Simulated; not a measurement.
# Cs2InNaF5, PBEsol: a self-consistent calculation at fixed positions

Program: an electronic-structure code (development build), plane waves with its own PAW datasets. The cell is a crystal's, with a point defect. It was generated, and needn't be a real material.

## Input

Lengths are in Å, energies in eV and positions fractional. Keys for the starting density, mixing and convergence are left out.

```yaml
crystal:
  lattice:
    - [0.060709, 4.307946, 4.426992]
    - [4.365844, -0.025202, 4.512903]
    - [4.396776, 4.42479, -0.056134]
  atoms:
    - { symbol: Cs, position: [0.229879, 0.251171, 0.262369] }
    - { symbol: Cs, position: [0.748353, 0.746644, 0.758164] }
    - { symbol: In, position: [0.992605, 0.999577, 0.013649] }
    - { symbol: Na, position: [0.490534, 0.497797, 0.509833] }
    - { symbol: F, position: [0.770041, 0.242818, 0.22481] }
    - { symbol: F, position: [0.227338, 0.786725, 0.77012] }
    - { symbol: F, position: [0.760967, 0.237242, 0.776994] }
    - { symbol: F, position: [0.236899, 0.221984, 0.768147] }
    - { symbol: F, position: [0.76266, 0.77438, 0.232586] }
kpoints:
  mp_grid: { grid: [4, 4, 4], shift: [0.5, 0.5, 0.5] }
magnetization:
  spin_polarized: false
scf:
  occupations: { method: fermi_dirac, width: 0.0286 }
  lower_state_search: "off"
hamiltonian:
  pseudopotentials: { kind: paw }
  xc: pbesol
basis:
  ecutwfc: 420
```

## Result

- Free energy: -22182.8895 eV per cell, -2464.7655 eV per atom (its zero depends on the PAW datasets)
- Energy extrapolated to zero smearing: -22182.8847 eV per cell
- Valence electrons: 75
- k-points at the start of the run: 32
- Spin: not polarised

Electrons near each atom are the smooth valence density's integral over a sphere (radii in Å: Cs 1.40, In 1.40, Na 1.40, F 0.96). The spheres may overlap, only waves up to 11 Å⁻¹ are summed, and the values aren't ionic charges.

| Atom | Electrons |
|---|---|
| Cs 1 | 6.70 |
| Cs 2 | 6.70 |
| In 3 | 11.95 |
| Na 4 | 8.28 |
| F 5 | 6.72 |
| F 6 | 6.72 |
| F 7 | 6.71 |
| F 8 | 6.69 |
| F 9 | 6.70 |

Long-wave Fourier components of the smooth valence density, as its integral over the cell times exp(-iG·r), in electrons:

| h k l | d, Å | Re | Im |
|---|---|---|---|
| 0 0 1 | 5.168 | 6.78 | 6.06 |
| 0 1 0 | 5.117 | 6.81 | -6.70 |
| 1 1 1 | 5.083 | 6.80 | 5.81 |
| 1 0 0 | 4.988 | 6.36 | 6.50 |
| 1 1 0 | 4.496 | 13.4 | -0.93 |
| 1 0 1 | 4.377 | 25.9 | 1.23 |
| 0 1 1 | 4.350 | 13.6 | -0.08 |
| 0 1 -1 | 3.188 | 16.1 | -1.00 |
| 1 2 1 | 3.138 | 5.25 | 1.09 |
| 1 1 2 | 3.119 | 16.0 | 0.74 |
| 1 0 -1 | 3.115 | 4.51 | 3.30 |
| 2 1 1 | 3.087 | 15.4 | 1.40 |
| 1 -1 0 | 3.053 | 15.4 | 0.54 |
| 1 1 -1 | 2.720 | -0.47 | -5.17 |

This state isn't known to be the ground state.
